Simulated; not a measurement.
# O4Ba2Ge, PBE: a self-consistent calculation at fixed positions

Program: an electronic-structure code (development build), plane waves with its own PAW datasets. The cell is a known structure type with other elements put in, at an estimated volume. It was generated, and needn't be a real material.

## Input

Lengths are in Å, energies in eV and positions fractional. Keys for the starting density, mixing and convergence are left out.

```yaml
crystal:
  lattice:
    - [0.0, 4.201471, 0.0]
    - [4.201471, 0.0, 0.0]
    - [2.100735, 2.100735, -6.503673]
  atoms:
    - { symbol: O, position: [0.0, 0.5, 0.0] }
    - { symbol: O, position: [0.5, 0.0, 0.0] }
    - { symbol: Ba, position: [0.355, 0.355, 0.29] }
    - { symbol: Ba, position: [0.645, 0.645, 0.71] }
    - { symbol: Ge, position: [0.0, 0.0, 0.0] }
    - { symbol: O, position: [0.155, 0.155, 0.69] }
    - { symbol: O, position: [0.845, 0.845, 0.31] }
kpoints:
  mp_grid: { grid: [5, 5, 3], shift: [0.5, 0.5, 0.5] }
magnetization:
  spin_polarized: false
scf:
  occupations: { method: gaussian, width: 0.0557 }
  lower_state_search: "off"
hamiltonian:
  pseudopotentials: { kind: paw }
  xc: pbe
basis:
  ecutwfc: 420
```

## Result

- Free energy: -18469.6943 eV per cell, -2638.5278 eV per atom (its zero depends on the PAW datasets)
- Energy extrapolated to zero smearing: -18469.6943 eV per cell
- Valence electrons: 58
- k-points at the start of the run: 24
- Spin: not polarised

Electrons near each atom are the smooth valence density's integral over a sphere (radii in Å: O 0.95, Ba 1.40, Ge 1.40). The spheres may overlap, only waves up to 11 Å⁻¹ are summed, and the values aren't ionic charges.

| Atom | Electrons |
|---|---|
| O 1 | 5.63 |
| O 2 | 5.63 |
| Ba 3 | 7.38 |
| Ba 4 | 7.38 |
| Ge 5 | 13.18 |
| O 6 | 5.58 |
| O 7 | 5.58 |

Long-wave Fourier components of the smooth valence density, as the integral over the cell of the density times exp(-iG·r), in electrons:

| h k l | d, Å | Re | Im |
|---|---|---|---|
| 0 0 1 | 6.504 | 16.0 | 0.00 |
| 0 1 0 | 3.998 | 10.3 | 0.00 |
| 0 1 1 | 3.998 | 10.3 | 0.00 |
| 1 0 0 | 3.998 | 10.3 | 0.00 |
| 1 0 1 | 3.998 | 10.3 | 0.00 |
| 0 0 2 | 3.252 | 5.28 | 0.00 |
| 0 1 -1 | 3.017 | 6.94 | 0.00 |
| 1 0 -1 | 3.017 | 6.94 | 0.00 |
| 0 1 2 | 3.017 | 6.94 | 0.00 |
| 1 0 2 | 3.017 | 6.94 | 0.00 |
| 1 1 1 | 2.971 | 16.2 | 0.00 |
| 1 -1 0 | 2.971 | 16.2 | 0.00 |
| 1 1 0 | 2.702 | -4.03 | 0.00 |
| 1 -1 -1 | 2.702 | -4.03 | 0.00 |

This state isn't known to be the ground state.
